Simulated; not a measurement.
# SrO, LDA: a self-consistent calculation at fixed positions

Program: an electronic-structure code (development build), plane waves with its own PAW datasets. The cell is a known structure type with other elements put in, at an estimated volume. It was generated, and needn't be a real material.

## Input

Lengths are in Å, energies in eV and positions fractional. Keys for the starting density, mixing and convergence are left out.

```yaml
crystal:
  lattice:
    - [0.0, 2.678556, 2.678556]
    - [2.678556, 0.0, 2.678556]
    - [2.678556, 2.678556, 0.0]
  atoms:
    - { symbol: Sr, position: [0.0, 0.0, 0.0] }
    - { symbol: O, position: [0.5, 0.5, 0.5] }
kpoints:
  mp_grid: { grid: [6, 6, 6], shift: [0.0, 0.0, 0.0] }
magnetization:
  spin_polarized: false
scf:
  occupations: { method: fermi_dirac, width: 0.0201 }
  lower_state_search: "off"
hamiltonian:
  pseudopotentials: { kind: paw }
  xc: lda
basis:
  ecutwfc: 420
```

## Result

- Free energy: -4002.5675 eV per cell, -2001.2838 eV per atom (its zero depends on the PAW datasets)
- Energy extrapolated to zero smearing: -4002.5675 eV per cell
- Valence electrons: 16
- k-points at the start of the run: 16
- Spin: not polarised

Electrons near each atom are the smooth valence density's integral over a sphere (radii in Å: Sr 1.40, O 0.95). The spheres may overlap, only waves up to 11 Å⁻¹ are summed, and the values aren't ionic charges.

| Atom | Electrons |
|---|---|
| Sr 1 | 8.06 |
| O 2 | 5.54 |

Long-wave Fourier components of the smooth valence density, as its integral over the cell times exp(-iG·r), in electrons:

| h k l | d, Å | Re | Im |
|---|---|---|---|
| 0 0 1 | 3.093 | 0.16 | 0.00 |
| 0 1 0 | 3.093 | 0.16 | 0.00 |
| 1 0 0 | 3.093 | 0.16 | 0.00 |
| 1 1 1 | 3.093 | 0.16 | 0.00 |
| 0 1 1 | 2.679 | 8.25 | 0.00 |
| 1 0 1 | 2.679 | 8.25 | 0.00 |
| 1 1 0 | 2.679 | 8.25 | 0.00 |
| 0 1 -1 | 1.894 | 4.67 | 0.00 |
| 1 0 -1 | 1.894 | 4.67 | 0.00 |
| 1 1 2 | 1.894 | 4.67 | 0.00 |
| 1 -1 0 | 1.894 | 4.67 | 0.00 |
| 1 2 1 | 1.894 | 4.67 | 0.00 |
| 2 1 1 | 1.894 | 4.67 | 0.00 |
| 0 1 2 | 1.615 | -0.86 | 0.00 |

This state isn't known to be the ground state.
